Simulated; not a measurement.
# FeSnRu2, r2SCAN: a self-consistent calculation at fixed positions

Program: an electronic-structure code (development build), plane waves with its own PAW datasets. The cell matches entry 1523355 of the Crystallography Open Database, at 1.034 times its volume per atom.

## Input

Lengths are in Å, energies in eV and positions fractional. Keys for the starting density, mixing and convergence are left out.

```yaml
crystal:
  lattice:
    - [0.0, 3.13524073, 3.13524073]
    - [3.13524073, 0.0, 3.13524073]
    - [3.13524073, 3.13524073, 0.0]
  atoms:
    - { symbol: Fe, position: [0.0, 0.0, 0.0] }
    - { symbol: Sn, position: [0.5, 0.5, 0.5] }
    - { symbol: Ru, position: [0.25, 0.25, 0.25] }
    - { symbol: Ru, position: [0.75, 0.75, 0.75] }
kpoints:
  mp_grid: { grid: [5, 5, 5], shift: [0.0, 0.0, 0.0] }
magnetization:
  spin_polarized: false
scf:
  occupations: { method: cold, width: 0.0175 }
  lower_state_search: "off"
hamiltonian:
  pseudopotentials: { kind: paw }
  xc: r2scan
basis:
  ecutwfc: 500
```

## Result

- Free energy: -22304.3047 eV per cell, -5576.0762 eV per atom (its zero depends on the PAW datasets)
- Energy extrapolated to zero smearing: -22304.3046 eV per cell
- Valence electrons: 62
- k-points at the start of the run: 10
- Spin: not polarised

Electrons near each atom are the smooth valence density's integral over a sphere (radii in Å: Fe 1.40, Sn 1.40, Ru 1.40). The spheres may overlap, only waves up to 11 Å⁻¹ are summed, and the values aren't ionic charges.

| Atom | Electrons |
|---|---|
| Fe 1 | 15.59 |
| Sn 2 | 12.57 |
| Ru 3 | 15.14 |
| Ru 4 | 15.14 |

Long-wave Fourier components of the smooth valence density, as its integral over the cell times exp(-iG·r), in electrons:

| h k l | d, Å | Re | Im |
|---|---|---|---|
| 0 0 1 | 3.620 | 3.16 | 0.00 |
| 0 1 0 | 3.620 | 3.16 | 0.00 |
| 1 0 0 | 3.620 | 3.16 | 0.00 |
| 1 1 1 | 3.620 | 3.16 | 0.00 |
| 0 1 1 | 3.135 | 0.10 | 0.00 |
| 1 0 1 | 3.135 | 0.10 | 0.00 |
| 1 1 0 | 3.135 | 0.10 | 0.00 |
| 0 1 -1 | 2.217 | 28.6 | 0.00 |
| 1 0 -1 | 2.217 | 28.6 | 0.00 |
| 1 1 2 | 2.217 | 28.6 | 0.00 |
| 1 2 1 | 2.217 | 28.6 | 0.00 |
| 1 -1 0 | 2.217 | 28.6 | 0.00 |
| 2 1 1 | 2.217 | 28.6 | 0.00 |
| 0 1 2 | 1.891 | 3.09 | 0.00 |

This state isn't known to be the ground state.
